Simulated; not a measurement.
# K3GaF6, r2SCAN +U: a self-consistent calculation at fixed positions

Program: an electronic-structure code (development build), plane waves with its own PAW datasets. The cell matches entry 2108655 of the Crystallography Open Database, at 1.044 times its volume per atom.

## Input

Lengths are in Å, energies in eV and positions fractional. Keys for the starting density, mixing and convergence are left out.

```yaml
crystal:
  lattice:
    - [0.0, 4.395444, 4.395444]
    - [4.395444, 0.0, 4.395444]
    - [4.395444, 4.395444, 0.0]
  atoms:
    - { symbol: K, position: [0.25, 0.25, 0.25] }
    - { symbol: K, position: [0.75, 0.75, 0.75] }
    - { symbol: K, position: [0.0, 0.0, 0.0] }
    - { symbol: Ga, position: [0.5, 0.5, 0.5] }
    - { symbol: F, position: [0.7098, 0.2902, 0.2902] }
    - { symbol: F, position: [0.2902, 0.7098, 0.2902] }
    - { symbol: F, position: [0.2902, 0.7098, 0.7098] }
    - { symbol: F, position: [0.7098, 0.2902, 0.7098] }
    - { symbol: F, position: [0.2902, 0.2902, 0.7098] }
    - { symbol: F, position: [0.7098, 0.7098, 0.2902] }
kpoints:
  mp_grid: { grid: [4, 4, 4], shift: [0.0, 0.0, 0.0] }
magnetization:
  spin_polarized: false
scf:
  occupations: { method: fermi_dirac }
  lower_state_search: "off"
hamiltonian:
  pseudopotentials: { kind: paw }
  xc: r2scan
  hubbard:
    projectors: all-electron-ortho-atomic
    sites: [{ species: Ga, l: d, u_eff: 9.28 }]
basis:
  ecutwfc: 500
```

## Result

- Free energy: -13288.9844 eV per cell, -1328.8984 eV per atom (its zero depends on the PAW datasets)
- Energy extrapolated to zero smearing: -13288.9844 eV per cell
- Valence electrons: 82
- k-points at the start of the run: 8
- Spin: not polarised

Electrons near each atom are the smooth valence density's integral over a sphere (radii in Å: K 1.40, Ga 1.40, F 0.96). The spheres may overlap, only waves up to 11 Å⁻¹ are summed, and the values aren't ionic charges.

| Atom | Electrons |
|---|---|
| K 1 | 7.77 |
| K 2 | 7.77 |
| K 3 | 7.91 |
| Ga 4 | 13.96 |
| F 5 | 6.77 |
| F 6 | 6.77 |
| F 7 | 6.77 |
| F 8 | 6.77 |
| F 9 | 6.77 |
| F 10 | 6.77 |

Eigenvalues of the Hubbard occupation matrices (for one spin):

- Ga 4 3d: 1.00 1.00 1.00 1.00 1.00

Long-wave Fourier components of the smooth valence density, as its integral over the cell times exp(-iG·r), in electrons:

| h k l | d, Å | Re | Im |
|---|---|---|---|
| 0 0 1 | 5.075 | -13.7 | 0.00 |
| 0 1 0 | 5.075 | -13.7 | 0.00 |
| 1 0 0 | 5.075 | -13.7 | 0.00 |
| 1 1 1 | 5.075 | -13.7 | 0.00 |
| 0 1 1 | 4.395 | 18.4 | 0.00 |
| 1 0 1 | 4.395 | 18.4 | 0.00 |
| 1 1 0 | 4.395 | 18.4 | 0.00 |
| 0 1 -1 | 3.108 | 16.2 | 0.00 |
| 1 0 -1 | 3.108 | 16.2 | 0.00 |
| 1 1 2 | 3.108 | 16.2 | 0.00 |
| 1 2 1 | 3.108 | 16.2 | 0.00 |
| 1 -1 0 | 3.108 | 16.2 | 0.00 |
| 2 1 1 | 3.108 | 16.2 | 0.00 |
| 0 1 2 | 2.651 | -1.95 | 0.00 |

This state isn't known to be the ground state.
